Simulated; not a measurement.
# O2SeSm2, PBE with spin-orbit coupling: a self-consistent calculation at fixed positions

Program: an electronic-structure code (development build), plane waves with its own PAW datasets. The cell is a known structure type with other elements put in, then strained and with its atoms displaced. It was generated, and needn't be a real material.

## Input

Lengths are in Å, energies in eV and positions fractional. Keys for the starting density, mixing and convergence are left out.

```yaml
crystal:
  lattice:
    - [3.937849, -0.000765, 0.003861]
    - [-1.969587, 3.408405, -0.001719]
    - [0.006815, 0.000431, 6.945449]
  atoms:
    - { symbol: O, position: [0.341517, 0.68495, 0.618235] }
    - { symbol: O, position: [0.70007, 0.339924, 0.378005] }
    - { symbol: Se, position: [0.983866, 0.999574, 0.013858] }
    - { symbol: Sm, position: [0.287431, 0.634684, 0.253013], spin: 5, spin_axis: [1.0, -0.00019, 0.00098] }
    - { symbol: Sm, position: [0.649789, 0.387262, 0.693273], spin: 5, spin_axis: [1.0, -0.00019, 0.00098] }
kpoints:
  mp_grid: { grid: [5, 5, 3], shift: [0.0, 0.0, 0.0] }
magnetization:
  noncollinear: true
  spin_orbit: true
scf:
  occupations: { method: fermi_dirac, width: 0.046 }
hamiltonian:
  pseudopotentials: { kind: paw_fr }
  xc: pbe
basis:
  ecutwfc: 420
```

## Result

- Free energy: -23118.2593 eV per cell, -4623.6519 eV per atom (its zero depends on the PAW datasets)
- Energy extrapolated to zero smearing: -23118.2192 eV per cell
- Valence electrons: 60
- k-points at the start of the run: 75
- Spin: spinor wavefunctions
- Total spin moment of the cell: about (6.1, 5.2, -5.8) μB

Electrons near each atom are the smooth valence density's integral over a sphere (radii in Å: O 0.95, Se 1.40, Sm 1.40). The spheres may overlap, only waves up to 11 Å⁻¹ are summed, and the values aren't ionic charges. The spin moments are the program's own, under a smooth weight round each atom that overlaps its neighbours', so an atom can show some of a neighbour's spin and they needn't add up to the total.

| Atom | Electrons | Spin moment (x, y, z), μB |
|---|---|---|
| O 1 | 5.67 | 0.02, 0.02, -0.02 |
| O 2 | 5.67 | 0.01, 0.01, -0.01 |
| Se 3 | 15.19 | -0.06, -0.05, 0.06 |
| Sm 4 | 13.78 | 3.08, 2.53, -2.76 |
| Sm 5 | 13.82 | 2.90, 2.57, -2.85 |

Long-wave Fourier components of the smooth valence density, as its integral over the cell times exp(-iG·r), in electrons:

| h k l | d, Å | Re | Im |
|---|---|---|---|
| 0 0 1 | 6.945 | 1.28 | -2.27 |
| 0 0 2 | 3.473 | -4.94 | -8.16 |
| 1 -1 0 | 3.410 | -0.47 | -0.22 |
| 1 0 0 | 3.409 | -0.45 | 0.16 |
| 0 1 0 | 3.408 | -6.62 | 1.36 |
| 1 -1 1 | 3.063 | 25.9 | 7.49 |
| 1 0 1 | 3.062 | 6.22 | -6.06 |
| 0 1 1 | 3.060 | 23.1 | 0.64 |
| 0 1 -1 | 3.059 | 10.2 | 2.55 |
| 1 -1 -1 | 3.059 | 4.83 | -0.01 |
| 1 0 -1 | 3.058 | 25.3 | 2.97 |
| 1 -1 2 | 2.435 | 14.8 | -1.14 |
| 1 0 2 | 2.435 | 10.8 | 5.16 |
| 0 1 2 | 2.433 | 21.1 | -0.50 |

This state isn't known to be the ground state. An open f shell has many self-consistent states, and a run often ends in a higher one.
